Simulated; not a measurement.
# TlS2Cr, a composed functional: a self-consistent calculation at fixed positions

Program: an electronic-structure code (development build), plane waves with its own PAW datasets. The cell matches entry 1530653 of the Crystallography Open Database, at 1.001 times its volume per atom.

## Input

Lengths are in Å, energies in eV and positions fractional. Keys for the starting density, mixing and convergence are left out.

```yaml
crystal:
  lattice:
    - [3.538721, 0.0, 0.0]
    - [-1.76936, 3.064624, 0.0]
    - [-1.76936, 1.021538, 7.308159]
  atoms:
    - { symbol: Tl, position: [0.1667, 0.8333, 0.5001], spin: 0.0 }
    - { symbol: S, position: [0.39, 0.61, 0.17], spin: 0.0 }
    - { symbol: Cr, position: [0.0, 0.0, 0.0], spin: 3.0 }
    - { symbol: S, position: [0.61, 0.39, 0.83], spin: 0.0 }
kpoints:
  mp_grid: { grid: [6, 6, 3], shift: [0, 0, 0] }
magnetization:
  spin_polarized: true
scf:
  occupations: { method: fermi_dirac }
hamiltonian:
  pseudopotentials: { kind: paw }
  xc: { exchange: pbe, correlation: pbe, exx: { coeff: 0.37 } }
basis:
  ecutwfc: 420
```

## Result

- Free energy: -16631.2309 eV per cell, -4157.8077 eV per atom (its zero depends on the PAW datasets)
- Energy extrapolated to zero smearing: -16631.2309 eV per cell
- Valence electrons: 39
- k-points at the start of the run: 34
- Spin: collinear
- Total spin moment of the cell: about 3.0 μB

Electrons near each atom are the smooth valence density's integral over a sphere (radii in Å: Tl 1.40, S 1.32, Cr 1.40). The spheres may overlap, only waves up to 11 Å⁻¹ are summed, and the values aren't ionic charges. The spin moments are the program's own, from other spheres that don't overlap.

| Atom | Electrons | Spin moment, μB |
|---|---|---|
| Tl 1 | 11.17 | 0.00 |
| S 2 | 5.50 | -0.08 |
| Cr 3 | 13.42 | 2.86 |
| S 4 | 5.50 | -0.07 |

Long-wave Fourier components of the smooth valence density, as its integral over the cell times exp(-iG·r), in electrons:

| h k l | d, Å | Re | Im |
|---|---|---|---|
| 0 0 1 | 7.308 | 6.55 | 0.01 |
| 0 0 2 | 3.654 | 14.8 | -0.01 |
| 1 0 0 | 3.035 | 8.65 | -6.09 |
| 1 -1 -1 | 3.035 | 8.65 | 6.09 |
| 0 1 0 | 3.035 | 8.65 | 6.09 |
| 1 0 -1 | 2.951 | 6.79 | 5.92 |
| 1 -1 0 | 2.951 | 6.79 | -5.92 |
| 0 1 1 | 2.951 | 6.79 | -5.92 |
| 0 1 -1 | 2.675 | 1.60 | -5.29 |
| 1 0 1 | 2.675 | 1.60 | 5.29 |
| 1 -1 -2 | 2.675 | 1.60 | -5.29 |
| 1 0 -2 | 2.512 | 14.4 | -4.87 |
| 1 -1 1 | 2.512 | 14.4 | 4.87 |
| 0 1 2 | 2.512 | 14.4 | 4.87 |

This state isn't known to be the ground state.
